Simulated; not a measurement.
# RbCd4As3, PBE: a self-consistent calculation at fixed positions

Program: an electronic-structure code (development build), plane waves with its own PAW datasets. The cell matches entry 4326073 of the Crystallography Open Database, at 1.012 times its volume per atom.

## Input

Lengths are in Å, energies in eV and positions fractional. Keys for the starting density, mixing and convergence are left out.

```yaml
crystal:
  lattice:
    - [4.493739, 0.0, 0.0]
    - [-2.24687, 3.891695, 0.0]
    - [-2.24687, 1.297232, 12.366348]
  atoms:
    - { symbol: Rb, position: [0.5, 0.5, 0.5] }
    - { symbol: Cd, position: [0.08647, 0.91353, 0.25941] }
    - { symbol: Cd, position: [0.91353, 0.08647, 0.74059] }
    - { symbol: Cd, position: [0.30242, 0.69758, 0.90726] }
    - { symbol: Cd, position: [0.69758, 0.30242, 0.09274] }
    - { symbol: As, position: [0.231, 0.769, 0.693] }
    - { symbol: As, position: [0.769, 0.231, 0.307] }
    - { symbol: As, position: [0.0, 0.0, 0.0] }
kpoints:
  mp_grid: { grid: [5, 5, 2], shift: [0.0, 0.0, 0.0] }
magnetization:
  spin_polarized: false
scf:
  occupations: { method: fermi_dirac }
  lower_state_search: "off"
hamiltonian:
  pseudopotentials: { kind: paw }
  xc: pbe
basis:
  ecutwfc: 420
```

## Result

- Free energy: -50855.4631 eV per cell, -6356.9329 eV per atom (its zero depends on the PAW datasets)
- Energy extrapolated to zero smearing: -50855.4508 eV per cell
- Valence electrons: 134
- k-points at the start of the run: 18
- Spin: not polarised

Electrons near each atom are the smooth valence density's integral over a sphere (radii in Å: Rb 1.40, Cd 1.40, As 1.40). The spheres may overlap, only waves up to 11 Å⁻¹ are summed, and the values aren't ionic charges.

| Atom | Electrons |
|---|---|
| Rb 1 | 7.47 |
| Cd 2 | 18.76 |
| Cd 3 | 18.76 |
| Cd 4 | 18.69 |
| Cd 5 | 18.69 |
| As 6 | 14.11 |
| As 7 | 14.11 |
| As 8 | 14.03 |

Long-wave Fourier components of the smooth valence density, as its integral over the cell times exp(-iG·r), in electrons:

| h k l | d, Å | Re | Im |
|---|---|---|---|
| 0 0 1 | 12.366 | 26.1 | 0.00 |
| 0 0 2 | 6.183 | -21.3 | 0.00 |
| 0 0 3 | 4.122 | 27.5 | 0.00 |
| 0 1 0 | 3.870 | 25.5 | 0.00 |
| 1 0 0 | 3.870 | 25.5 | 0.00 |
| 1 -1 -1 | 3.870 | 25.5 | 0.00 |
| 0 1 1 | 3.809 | -15.6 | 0.00 |
| 1 0 -1 | 3.809 | -15.6 | 0.00 |
| 1 -1 0 | 3.809 | -15.6 | 0.00 |
| 0 1 -1 | 3.589 | 26.8 | 0.00 |
| 1 0 1 | 3.589 | 26.8 | 0.00 |
| 1 -1 -2 | 3.589 | 26.8 | 0.00 |
| 0 1 2 | 3.446 | -37.3 | 0.00 |
| 1 0 -2 | 3.446 | -37.3 | 0.00 |

This state isn't known to be the ground state.
